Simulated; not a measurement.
# S4Pt2Br2, PBE: a self-consistent calculation at fixed positions

Program: an electronic-structure code (development build), plane waves with its own PAW datasets. The cell is a known structure type with other elements put in, then strained and with its atoms displaced. It was generated, and needn't be a real material.

## Input

Lengths are in Å, energies in eV and positions fractional. Keys for the starting density, mixing and convergence are left out.

```yaml
crystal:
  lattice:
    - [1.672882, 2.906917, 0.003821]
    - [-1.68491, 2.913861, 0.014457]
    - [-0.049666, 0.049276, 15.624092]
  atoms:
    - { symbol: S, position: [0.037961, 0.894687, 0.145918] }
    - { symbol: S, position: [0.976875, 0.051872, 0.650405] }
    - { symbol: S, position: [0.069706, 0.01862, 0.346728] }
    - { symbol: S, position: [0.01714, 0.915722, 0.845804] }
    - { symbol: Pt, position: [0.99012, 0.992015, 0.509777] }
    - { symbol: Pt, position: [0.992098, 0.979753, 0.992579] }
    - { symbol: Br, position: [0.315241, 0.367077, 0.254468] }
    - { symbol: Br, position: [0.791456, 0.589639, 0.73793] }
kpoints:
  mp_grid: { grid: [6, 6, 2], shift: [0.0, 0.5, 0.0] }
magnetization:
  spin_polarized: false
scf:
  occupations: { method: fermi_dirac }
  lower_state_search: "off"
hamiltonian:
  pseudopotentials: { kind: paw }
  xc: pbe
basis:
  ecutwfc: 420
```

## Result

- Free energy: -34211.0968 eV per cell, -4276.3871 eV per atom (its zero depends on the PAW datasets)
- Energy extrapolated to zero smearing: -34211.0024 eV per cell
- Valence electrons: 74
- k-points at the start of the run: 36
- Spin: not polarised

Electrons near each atom are the smooth valence density's integral over a sphere (radii in Å: S 1.32, Pt 1.40, Br 1.40). The spheres may overlap, only waves up to 11 Å⁻¹ are summed, and the values aren't ionic charges.

| Atom | Electrons |
|---|---|
| S 1 | 5.31 |
| S 2 | 5.75 |
| S 3 | 5.37 |
| S 4 | 5.38 |
| Pt 5 | 16.77 |
| Pt 6 | 16.72 |
| Br 7 | 6.37 |
| Br 8 | 6.51 |

Long-wave Fourier components of the smooth valence density, as its integral over the cell times exp(-iG·r), in electrons:

| h k l | d, Å | Re | Im |
|---|---|---|---|
| 0 0 1 | 15.624 | -0.57 | 2.00 |
| 0 0 2 | 7.812 | 14.3 | -1.29 |
| 0 0 3 | 5.208 | 1.67 | 4.54 |
| 0 0 4 | 3.906 | 21.9 | -0.86 |
| 0 0 5 | 3.125 | -1.57 | 5.89 |
| 0 1 0 | 2.914 | 25.7 | 2.97 |
| 1 1 0 | 2.910 | 26.6 | 3.80 |
| 1 0 0 | 2.903 | 29.6 | -0.23 |
| 0 1 1 | 2.869 | -2.97 | 3.71 |
| 1 1 1 | 2.864 | 3.14 | 3.50 |
| 0 1 -1 | 2.860 | 2.49 | 2.14 |
| 1 1 -1 | 2.858 | -3.01 | 2.18 |
| 1 0 -1 | 2.856 | 6.02 | -3.30 |
| 1 0 1 | 2.853 | -5.73 | 2.57 |

This state isn't known to be the ground state.
